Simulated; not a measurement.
# BaRuF4, revPBE: a self-consistent calculation at fixed positions

Program: an electronic-structure code (development build), plane waves with its own PAW datasets. The cell is a known structure type with other elements put in, at an estimated volume. It was generated, and needn't be a real material.

## Input

Lengths are in Å, energies in eV and positions fractional. Keys for the starting density, mixing and convergence are left out.

```yaml
crystal:
  lattice:
    - [3.56735, 0.0, 0.0]
    - [0.0, 3.56735, 0.0]
    - [0.0, 0.0, 6.148819]
  atoms:
    - { symbol: Ba, position: [0.5, 0.5, 0.5] }
    - { symbol: Ru, position: [0.0, 0.0, 0.0] }
    - { symbol: F, position: [0.5, 0.0, 0.0] }
    - { symbol: F, position: [0.0, 0.5, 0.0] }
    - { symbol: F, position: [0.0, 0.0, 0.277] }
    - { symbol: F, position: [0.0, 0.0, 0.723] }
kpoints:
  mp_grid: { grid: [5, 5, 3], shift: [0.5, 0.5, 0.0] }
magnetization:
  spin_polarized: false
scf:
  occupations: { method: fermi_dirac }
  lower_state_search: "off"
hamiltonian:
  pseudopotentials: { kind: paw }
  xc: revpbe
basis:
  ecutwfc: 420
```

## Result

- Free energy: -15074.1444 eV per cell, -2512.3574 eV per atom (its zero depends on the PAW datasets)
- Energy extrapolated to zero smearing: -15074.1044 eV per cell
- Valence electrons: 54
- k-points at the start of the run: 12
- Spin: not polarised

Electrons near each atom are the smooth valence density's integral over a sphere (radii in Å: Ba 1.40, Ru 1.40, F 0.96). The spheres may overlap, only waves up to 11 Å⁻¹ are summed, and the values aren't ionic charges.

| Atom | Electrons |
|---|---|
| Ba 1 | 7.47 |
| Ru 2 | 18.62 |
| F 3 | 7.03 |
| F 4 | 7.03 |
| F 5 | 6.95 |
| F 6 | 6.95 |

Long-wave Fourier components of the smooth valence density, as its integral over the cell times exp(-iG·r), in electrons:

| h k l | d, Å | Re | Im |
|---|---|---|---|
| 0 0 1 | 6.149 | 17.5 | 0.00 |
| 0 1 0 | 3.567 | 18.4 | 0.00 |
| 1 0 0 | 3.567 | 18.4 | 0.00 |
| 0 1 1 | 3.086 | 11.6 | 0.00 |
| 0 1 -1 | 3.086 | 11.6 | 0.00 |
| 1 0 1 | 3.086 | 11.6 | 0.00 |
| 1 0 -1 | 3.086 | 11.6 | 0.00 |
| 0 0 2 | 3.074 | 14.3 | 0.00 |
| 1 1 0 | 2.522 | 10.4 | 0.00 |
| 1 -1 0 | 2.522 | 10.4 | 0.00 |
| 1 1 1 | 2.334 | -5.17 | 0.00 |
| 1 1 -1 | 2.334 | -5.17 | 0.00 |
| 1 -1 1 | 2.334 | -5.17 | 0.00 |
| 1 -1 -1 | 2.334 | -5.17 | 0.00 |

This state isn't known to be the ground state.
